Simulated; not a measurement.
# N2Fe2, PBE +U: a self-consistent calculation at fixed positions

Program: an electronic-structure code (development build), plane waves with its own PAW datasets. The cell is a known structure type with other elements put in, at an estimated volume. It was generated, and needn't be a real material.

## Input

Lengths are in Å, energies in eV and positions fractional. Keys for the starting density, mixing and convergence are left out.

```yaml
crystal:
  lattice:
    - [2.128951, 4.257902, 2.128951]
    - [2.128951, 0.0, 2.128951]
    - [-2.128951, 0.0, 2.128951]
  atoms:
    - { symbol: "N", position: [0.0, 0.0, 0.0], spin: 0.0 }
    - { symbol: "N", position: [0.5, 0.0, 0.5], spin: 0.0 }
    - { symbol: Fe, position: [0.0, 0.5, 0.5], spin: 4.0 }
    - { symbol: Fe, position: [0.5, 0.5, 0.0], spin: -4.0 }
kpoints:
  mp_grid: { grid: [4, 7, 6], shift: [0.5, 0.0, 0.0] }
magnetization:
  spin_polarized: true
scf:
  occupations: { method: cold, width: 0.0681 }
hamiltonian:
  pseudopotentials: { kind: paw }
  xc: pbe
  hubbard:
    projectors: all-electron-ortho-atomic
    sites: [{ species: Fe, l: d, u_eff: 4.44 }]
basis:
  ecutwfc: 420
```

## Result

- Free energy: -9723.0538 eV per cell, -2430.7634 eV per atom (its zero depends on the PAW datasets)
- Energy extrapolated to zero smearing: -9723.0538 eV per cell
- Valence electrons: 42
- k-points at the start of the run: 84 (the crystal's symmetry wasn't imposed)
- Spin: collinear
- Total spin moment of the cell: about 0.0 μB

Electrons near each atom are the smooth valence density's integral over a sphere (radii in Å: N 1.02, Fe 1.40). The spheres may overlap, only waves up to 11 Å⁻¹ are summed, and the values aren't ionic charges. The spin moments are the program's own, from other spheres that don't overlap.

| Atom | Electrons | Spin moment, μB |
|---|---|---|
| N 1 | 4.85 | -0.05 |
| N 2 | 4.85 | 0.05 |
| Fe 3 | 15.74 | 3.04 |
| Fe 4 | 15.74 | -3.04 |

Long-wave Fourier components of the smooth valence density, as its integral over the cell times exp(-iG·r), in electrons:

| h k l | d, Å | Re | Im |
|---|---|---|---|
| 0 1 0 | 2.458 | -14.4 | 0.00 |
| 1 0 1 | 2.458 | -14.4 | 0.00 |
| 1 0 -1 | 2.458 | -14.4 | 0.00 |
| 2 1 0 | 2.458 | -14.2 | 0.00 |
| 1 1 1 | 2.129 | 22.4 | 0.00 |
| 1 1 -1 | 2.129 | 22.4 | 0.00 |
| 2 0 0 | 2.129 | 22.3 | 0.00 |
| 0 1 1 | 1.904 | 0.22 | 0.00 |
| 0 1 -1 | 1.904 | -0.22 | 0.00 |
| 2 1 1 | 1.904 | 0.04 | 0.00 |
| 2 1 -1 | 1.904 | -0.04 | 0.00 |
| 2 0 1 | 1.738 | 0.12 | 0.00 |
| 2 0 -1 | 1.738 | -0.12 | 0.00 |
| 0 0 2 | 1.505 | 14.1 | 0.00 |

This state isn't known to be the ground state.
